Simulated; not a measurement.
# Ru5Nd, PBE: a self-consistent calculation at fixed positions

Program: an electronic-structure code (development build), plane waves with its own PAW datasets. The cell is a known structure type with other elements put in, at an estimated volume. It was generated, and needn't be a real material.

## Input

Lengths are in Å, energies in eV and positions fractional. Keys for the starting density, mixing and convergence are left out.

```yaml
crystal:
  lattice:
    - [2.55483892, 4.42511061, 0.0]
    - [-2.55483892, 4.42511061, 0.0]
    - [0.0, 0.0, 4.22081608]
  atoms:
    - { symbol: Ru, position: [0.3333, 0.3334, 0.0], spin: 2, spin_axis: [1.0, 0.0, 0.0] }
    - { symbol: Ru, position: [0.6666, 0.6667, 0.0], spin: 2, spin_axis: [-0.5, 0.86602, 0.0] }
    - { symbol: Ru, position: [0.5, 0.5, 0.5], spin: 2, spin_axis: [-0.49999, -0.86603, 0.0] }
    - { symbol: Ru, position: [0.5, 0.0, 0.5], spin: 2, spin_axis: [1.0, 1.0e-05, 0.0] }
    - { symbol: Ru, position: [0.0, 0.5, 0.5], spin: 2, spin_axis: [-0.50002, 0.86602, 0.0] }
    - { symbol: Nd, position: [0.0, 0.0, 0.0], spin: 3, spin_axis: [-0.49998, -0.86604, 0.0] }
kpoints:
  mp_grid: { grid: [4, 4, 4], shift: [0.0, 0.0, 0.0] }
magnetization:
  noncollinear: true
  spin_orbit: false
scf:
  occupations: { method: fermi_dirac }
hamiltonian:
  pseudopotentials: { kind: paw }
  xc: pbe
basis:
  ecutwfc: 420
```

## Result

- Free energy: -36723.1904 eV per cell, -6120.5317 eV per atom (its zero depends on the PAW datasets)
- Energy extrapolated to zero smearing: -36722.9891 eV per cell
- Valence electrons: 94
- k-points at the start of the run: 30
- Spin: spinor wavefunctions
- Total spin moment of the cell: about (2.2, -0.1, 0.0) μB

Electrons near each atom are the smooth valence density's integral over a sphere (radii in Å: Ru 1.40, Nd 1.40). The spheres may overlap, only waves up to 11 Å⁻¹ are summed, and the values aren't ionic charges. The spin moments are the program's own, under a smooth weight round each atom that overlaps its neighbours', so an atom can show some of a neighbour's spin and they needn't add up to the total.

| Atom | Electrons | Spin moment (x, y, z), μB |
|---|---|---|
| Ru 1 | 15.48 | -0.22, 0.01, 0.00 |
| Ru 2 | 15.48 | -0.22, 0.01, 0.00 |
| Ru 3 | 15.54 | -0.13, 0.01, 0.00 |
| Ru 4 | 15.55 | -0.13, 0.01, 0.00 |
| Ru 5 | 15.55 | -0.13, 0.01, 0.00 |
| Nd 6 | 11.69 | 2.78, -0.10, 0.00 |

Long-wave Fourier components of the smooth valence density, as its integral over the cell times exp(-iG·r), in electrons:

| h k l | d, Å | Re | Im |
|---|---|---|---|
| 0 1 0 | 4.425 | -15.4 | 0.00 |
| 1 0 0 | 4.425 | -15.4 | 0.00 |
| 1 1 0 | 4.425 | -15.4 | 0.00 |
| 0 0 1 | 4.221 | -2.98 | 0.00 |
| 0 1 1 | 3.054 | 6.65 | 0.00 |
| 0 1 -1 | 3.054 | 6.65 | 0.00 |
| 1 0 1 | 3.054 | 6.65 | 0.00 |
| 1 0 -1 | 3.054 | 6.65 | 0.00 |
| 1 1 1 | 3.054 | 6.66 | 0.00 |
| 1 1 -1 | 3.054 | 6.66 | 0.00 |
| 1 -1 0 | 2.555 | 13.2 | 0.01 |
| 1 2 0 | 2.555 | 13.2 | -0.01 |
| 2 1 0 | 2.555 | 13.2 | 0.01 |
| 0 2 0 | 2.213 | 17.4 | 0.00 |

This state isn't known to be the ground state. An open f shell has many self-consistent states, and a run often ends in a higher one.
